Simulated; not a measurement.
# Ge2Al2Nd, PBE: a self-consistent calculation at fixed positions

Program: an electronic-structure code (development build), plane waves with its own PAW datasets. The cell is strained, with displaced atoms. It was generated, and needn't be a real material.

## Input

Lengths are in Å, energies in eV and positions fractional. Keys for the starting density, mixing and convergence are left out.

```yaml
crystal:
  lattice:
    - [2.168831, 3.657531, 0.056916]
    - [-2.02082, 3.572077, 0.08233]
    - [-0.040673, 0.12866, 6.961599]
  atoms:
    - { symbol: Ge, position: [0.326147, 0.349771, 0.265682] }
    - { symbol: Ge, position: [0.691576, 0.66722, 0.713992] }
    - { symbol: Al, position: [0.315601, 0.383963, 0.634298] }
    - { symbol: Al, position: [0.722709, 0.650645, 0.34506] }
    - { symbol: Nd, position: [0.000446, 0.000499, 0.991533] }
kpoints:
  mp_grid: { grid: [5, 5, 3], shift: [0.5, 0.5, 0.5] }
magnetization:
  spin_polarized: false
scf:
  occupations: { method: cold, width: 0.01 }
  lower_state_search: "off"
hamiltonian:
  pseudopotentials: { kind: paw }
  xc: pbe
basis:
  ecutwfc: 420
```

## Result

- Free energy: -16995.7786 eV per cell, -3399.1557 eV per atom (its zero depends on the PAW datasets)
- Energy extrapolated to zero smearing: -16995.7785 eV per cell
- Valence electrons: 48
- k-points at the start of the run: 38
- Spin: not polarised

Electrons near each atom are the smooth valence density's integral over a sphere (radii in Å: Ge 1.40, Al 1.40, Nd 1.40). The spheres may overlap, only waves up to 11 Å⁻¹ are summed, and the values aren't ionic charges.

| Atom | Electrons |
|---|---|
| Ge 1 | 13.28 |
| Ge 2 | 13.27 |
| Al 3 | 2.23 |
| Al 4 | 2.26 |
| Nd 5 | 11.55 |

Long-wave Fourier components of the smooth valence density, as its integral over the cell times exp(-iG·r), in electrons:

| h k l | d, Å | Re | Im |
|---|---|---|---|
| 0 0 1 | 6.957 | 4.95 | 0.18 |
| 1 0 0 | 3.688 | -1.22 | 0.54 |
| 1 1 0 | 3.611 | -4.52 | 1.45 |
| 0 1 0 | 3.559 | -4.83 | 0.73 |
| 0 0 2 | 3.479 | -12.5 | -1.78 |
| 1 0 1 | 3.270 | -8.58 | 0.15 |
| 1 1 1 | 3.256 | 25.4 | -0.41 |
| 1 0 -1 | 3.248 | 25.9 | -2.58 |
| 0 1 1 | 3.208 | -6.64 | 0.15 |
| 1 1 -1 | 3.156 | -6.55 | 1.81 |
| 0 1 -1 | 3.131 | 24.7 | -2.47 |
| 1 1 2 | 2.554 | 9.82 | 0.53 |
| 1 0 2 | 2.541 | 16.7 | 1.39 |
| 0 1 2 | 2.526 | 18.5 | 1.53 |

This state isn't known to be the ground state.
